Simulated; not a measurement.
# B2Co2Sm, PBE: a self-consistent calculation at fixed positions

Program: an electronic-structure code (development build), plane waves with its own PAW datasets. The cell is strained, with displaced atoms. It was generated, and needn't be a real material.

## Input

Lengths are in Å, energies in eV and positions fractional. Keys for the starting density, mixing and convergence are left out.

```yaml
crystal:
  lattice:
    - [-0.004006, 3.675085, -0.053566]
    - [3.646379, -0.004006, 0.037452]
    - [1.770281, 1.908349, -5.078521]
  atoms:
    - { symbol: B, position: [0.326251, 0.391464, 0.25217] }
    - { symbol: B, position: [0.630825, 0.622552, 0.748816] }
    - { symbol: Co, position: [0.744804, 0.256694, 0.518155] }
    - { symbol: Co, position: [0.246326, 0.753734, 0.489368] }
    - { symbol: Sm, position: [0.991625, 0.026108, 0.981537] }
kpoints:
  mp_grid: { grid: [5, 5, 4], shift: [0.5, 0.0, 0.0] }
magnetization:
  spin_polarized: false
scf:
  occupations: { method: fermi_dirac }
  lower_state_search: "off"
hamiltonian:
  pseudopotentials: { kind: paw }
  xc: pbe
basis:
  ecutwfc: 420
```

## Result

- Free energy: -18805.3189 eV per cell, -3761.0638 eV per atom (its zero depends on the PAW datasets)
- Energy extrapolated to zero smearing: -18804.9114 eV per cell
- Valence electrons: 56
- k-points at the start of the run: 51
- Spin: not polarised

Electrons near each atom are the smooth valence density's integral over a sphere (radii in Å: B 1.15, Co 1.39, Sm 1.40). The spheres may overlap, only waves up to 11 Å⁻¹ are summed, and the values aren't ionic charges.

| Atom | Electrons |
|---|---|
| B 1 | 2.59 |
| B 2 | 2.65 |
| Co 3 | 16.94 |
| Co 4 | 16.89 |
| Sm 5 | 13.73 |

Long-wave Fourier components of the smooth valence density, as its integral over the cell times exp(-iG·r), in electrons:

| h k l | d, Å | Re | Im |
|---|---|---|---|
| 0 0 1 | 5.068 | -17.9 | 2.17 |
| 1 0 1 | 3.486 | 4.70 | 1.29 |
| 0 1 0 | 3.453 | 6.96 | -1.49 |
| 1 0 0 | 3.422 | 7.74 | 0.26 |
| 0 1 1 | 3.409 | 10.3 | -0.53 |
| 1 -1 0 | 2.590 | -14.0 | 0.54 |
| 1 1 1 | 2.586 | -13.6 | 0.88 |
| 0 0 2 | 2.534 | 27.3 | 0.60 |
| 1 0 2 | 2.523 | 12.0 | 2.06 |
| 0 1 -1 | 2.504 | 6.21 | -1.98 |
| 0 1 2 | 2.454 | 3.99 | 0.73 |
| 1 0 -1 | 2.452 | 10.4 | -0.11 |
| 1 -1 1 | 2.340 | 28.0 | 2.95 |
| 1 1 2 | 2.309 | 27.4 | -0.33 |

This state isn't known to be the ground state.
